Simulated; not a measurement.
# NiSbDy, PBE: a self-consistent calculation at fixed positions

Program: an electronic-structure code (development build), plane waves with its own PAW datasets. The cell is strained, with displaced atoms. It was generated, and needn't be a real material.

## Input

Lengths are in Å, energies in eV and positions fractional. Keys for the starting density, mixing and convergence are left out.

```yaml
crystal:
  lattice:
    - [-0.029066, 3.131922, 3.167264]
    - [3.154041, -0.032894, 3.171092]
    - [3.167819, 3.149527, -0.046672]
  atoms:
    - { symbol: Ni, position: [0.375141, 0.188215, 0.238155] }
    - { symbol: Sb, position: [0.9567, 0.035723, 0.089096] }
    - { symbol: Dy, position: [0.549815, 0.447964, 0.468647] }
kpoints:
  mp_grid: { grid: [5, 5, 5], shift: [0.5, 0.0, 0.5] }
magnetization:
  spin_polarized: false
scf:
  occupations: { method: fermi_dirac }
  lower_state_search: "off"
hamiltonian:
  pseudopotentials: { kind: paw }
  xc: pbe
basis:
  ecutwfc: 420
```

## Result

- Free energy: -22925.7692 eV per cell, -7641.9231 eV per atom (its zero depends on the PAW datasets)
- Energy extrapolated to zero smearing: -22925.3839 eV per cell
- Valence electrons: 53
- k-points at the start of the run: 63
- Spin: not polarised

Electrons near each atom are the smooth valence density's integral over a sphere (radii in Å: Ni 1.38, Sb 1.40, Dy 1.40). The spheres may overlap, only waves up to 11 Å⁻¹ are summed, and the values aren't ionic charges.

| Atom | Electrons |
|---|---|
| Ni 1 | 18.09 |
| Sb 2 | 13.58 |
| Dy 3 | 18.21 |

Long-wave Fourier components of the smooth valence density, as its integral over the cell times exp(-iG·r), in electrons:

| h k l | d, Å | Re | Im |
|---|---|---|---|
| 0 0 1 | 3.696 | -4.26 | -23.2 |
| 0 1 0 | 3.675 | 2.09 | -20.7 |
| 1 0 0 | 3.669 | -14.3 | -3.24 |
| 1 1 1 | 3.624 | -0.27 | 5.97 |
| 1 1 0 | 3.192 | 9.66 | 6.11 |
| 0 1 1 | 3.175 | 5.37 | -6.26 |
| 1 0 1 | 3.157 | 11.4 | 5.00 |
| 1 0 -1 | 2.267 | 20.7 | -8.70 |
| 0 1 -1 | 2.263 | 27.2 | 7.08 |
| 1 -1 0 | 2.244 | 18.1 | -13.3 |
| 1 2 1 | 2.236 | 24.7 | 1.31 |
| 1 1 2 | 2.233 | 23.2 | -4.74 |
| 2 1 1 | 2.227 | 21.1 | -12.8 |
| 1 1 -1 | 1.937 | -8.30 | -4.25 |

This state isn't known to be the ground state.
